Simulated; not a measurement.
# TbBr2Co2, PBE: a self-consistent calculation at fixed positions

Program: an electronic-structure code (development build), plane waves with its own PAW datasets. The cell is a known structure type with other elements put in, then strained and with its atoms displaced. It was generated, and needn't be a real material.

## Input

Lengths are in Å, energies in eV and positions fractional. Keys for the starting density, mixing and convergence are left out.

```yaml
crystal:
  lattice:
    - [0.01898, 4.369633, 0.022417]
    - [4.396976, 0.01898, -0.011628]
    - [2.222743, 2.165842, -5.493555]
  atoms:
    - { symbol: Tb, position: [0.981412, 0.980553, 0.018648] }
    - { symbol: Br, position: [0.382195, 0.396097, 0.214986] }
    - { symbol: Br, position: [0.593114, 0.512698, 0.82273] }
    - { symbol: Co, position: [0.745929, 0.230013, 0.497002] }
    - { symbol: Co, position: [0.123194, 0.760497, 0.523698] }
kpoints:
  mp_grid: { grid: [5, 5, 4], shift: [0.5, 0.5, 0.5] }
magnetization:
  spin_polarized: false
scf:
  occupations: { method: fermi_dirac }
  lower_state_search: "off"
hamiltonian:
  pseudopotentials: { kind: paw }
  xc: pbe
basis:
  ecutwfc: 420
```

## Result

- Free energy: -25753.0704 eV per cell, -5150.6141 eV per atom (its zero depends on the PAW datasets)
- Energy extrapolated to zero smearing: -25752.5029 eV per cell
- Valence electrons: 67
- k-points at the start of the run: 50
- Spin: not polarised

Electrons near each atom are the smooth valence density's integral over a sphere (radii in Å: Tb 1.40, Br 1.40, Co 1.39). The spheres may overlap, only waves up to 11 Å⁻¹ are summed, and the values aren't ionic charges.

| Atom | Electrons |
|---|---|
| Tb 1 | 16.81 |
| Br 2 | 6.36 |
| Br 3 | 6.45 |
| Co 4 | 16.23 |
| Co 5 | 16.30 |

Long-wave Fourier components of the smooth valence density, as its integral over the cell times exp(-iG·r), in electrons:

| h k l | d, Å | Re | Im |
|---|---|---|---|
| 0 0 1 | 5.499 | -11.5 | -0.26 |
| 0 1 1 | 4.090 | 3.59 | -0.68 |
| 1 0 0 | 4.075 | 17.3 | 5.48 |
| 0 1 0 | 4.075 | 9.19 | -0.43 |
| 1 0 1 | 4.046 | -1.03 | -2.64 |
| 1 1 1 | 3.113 | -5.77 | -6.38 |
| 1 -1 0 | 3.086 | -3.57 | -9.68 |
| 0 1 2 | 2.823 | 19.9 | -1.80 |
| 1 0 -1 | 2.823 | 2.42 | -2.19 |
| 0 1 -1 | 2.808 | 10.5 | 2.56 |
| 1 0 2 | 2.794 | 17.0 | 0.04 |
| 0 0 2 | 2.749 | 30.5 | -4.73 |
| 1 1 0 | 2.713 | 33.4 | 13.2 |
| 1 1 2 | 2.705 | 33.8 | 7.37 |

This state isn't known to be the ground state.
